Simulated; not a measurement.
# N2Ti2I2, PBE: a self-consistent calculation at fixed positions

Program: an electronic-structure code (development build), plane waves with its own PAW datasets. The cell matches entry 1537488 of the Crystallography Open Database, at 0.996 times its volume per atom.

## Input

Lengths are in Å, energies in eV and positions fractional. Keys for the starting density, mixing and convergence are left out.

```yaml
crystal:
  lattice:
    - [3.935105, 0.0, 0.0]
    - [0.0, 3.509742, 0.0]
    - [0.0, 0.0, 8.941605]
  atoms:
    - { symbol: "N", position: [0.0, 0.0, 0.97] }
    - { symbol: "N", position: [0.5, 0.5, 0.03] }
    - { symbol: Ti, position: [0.0, 0.5, 0.08] }
    - { symbol: Ti, position: [0.5, 0.0, 0.92] }
    - { symbol: I, position: [0.0, 0.0, 0.315] }
    - { symbol: I, position: [0.5, 0.5, 0.685] }
kpoints:
  mp_grid: { grid: [5, 5, 2], shift: [0.5, 0.0, 0.5] }
magnetization:
  spin_polarized: false
scf:
  occupations: { method: fermi_dirac }
  lower_state_search: "off"
hamiltonian:
  pseudopotentials: { kind: paw }
  xc: pbe
basis:
  ecutwfc: 420
```

## Result

- Free energy: -20799.9524 eV per cell, -3466.6587 eV per atom (its zero depends on the PAW datasets)
- Energy extrapolated to zero smearing: -20799.9498 eV per cell
- Valence electrons: 68
- k-points at the start of the run: 9
- Spin: not polarised

Electrons near each atom are the smooth valence density's integral over a sphere (radii in Å: N 1.02, Ti 1.40, I 1.40). The spheres may overlap, only waves up to 11 Å⁻¹ are summed, and the values aren't ionic charges.

| Atom | Electrons |
|---|---|
| N 1 | 5.00 |
| N 2 | 5.00 |
| Ti 3 | 11.56 |
| Ti 4 | 11.56 |
| I 5 | 15.17 |
| I 6 | 15.17 |

Long-wave Fourier components of the smooth valence density, as its integral over the cell times exp(-iG·r), in electrons:

| h k l | d, Å | Re | Im |
|---|---|---|---|
| 0 0 1 | 8.942 | 16.4 | 0.00 |
| 0 0 2 | 4.471 | -0.25 | 0.00 |
| 1 0 1 | 3.602 | 0.00 | -27.7 |
| 1 0 -1 | 3.602 | 0.00 | 27.7 |
| 0 1 1 | 3.267 | 0.00 | -11.2 |
| 0 1 -1 | 3.267 | 0.00 | 11.2 |
| 0 0 3 | 2.981 | 25.7 | 0.00 |
| 1 0 2 | 2.954 | 0.00 | 4.92 |
| 1 0 -2 | 2.954 | 0.00 | -4.92 |
| 0 1 2 | 2.761 | 0.00 | 27.4 |
| 0 1 -2 | 2.761 | 0.00 | -27.4 |
| 1 1 0 | 2.619 | 11.1 | 0.00 |
| 1 -1 0 | 2.619 | 11.1 | 0.00 |
| 1 1 1 | 2.514 | -11.8 | 0.00 |

This state isn't known to be the ground state.
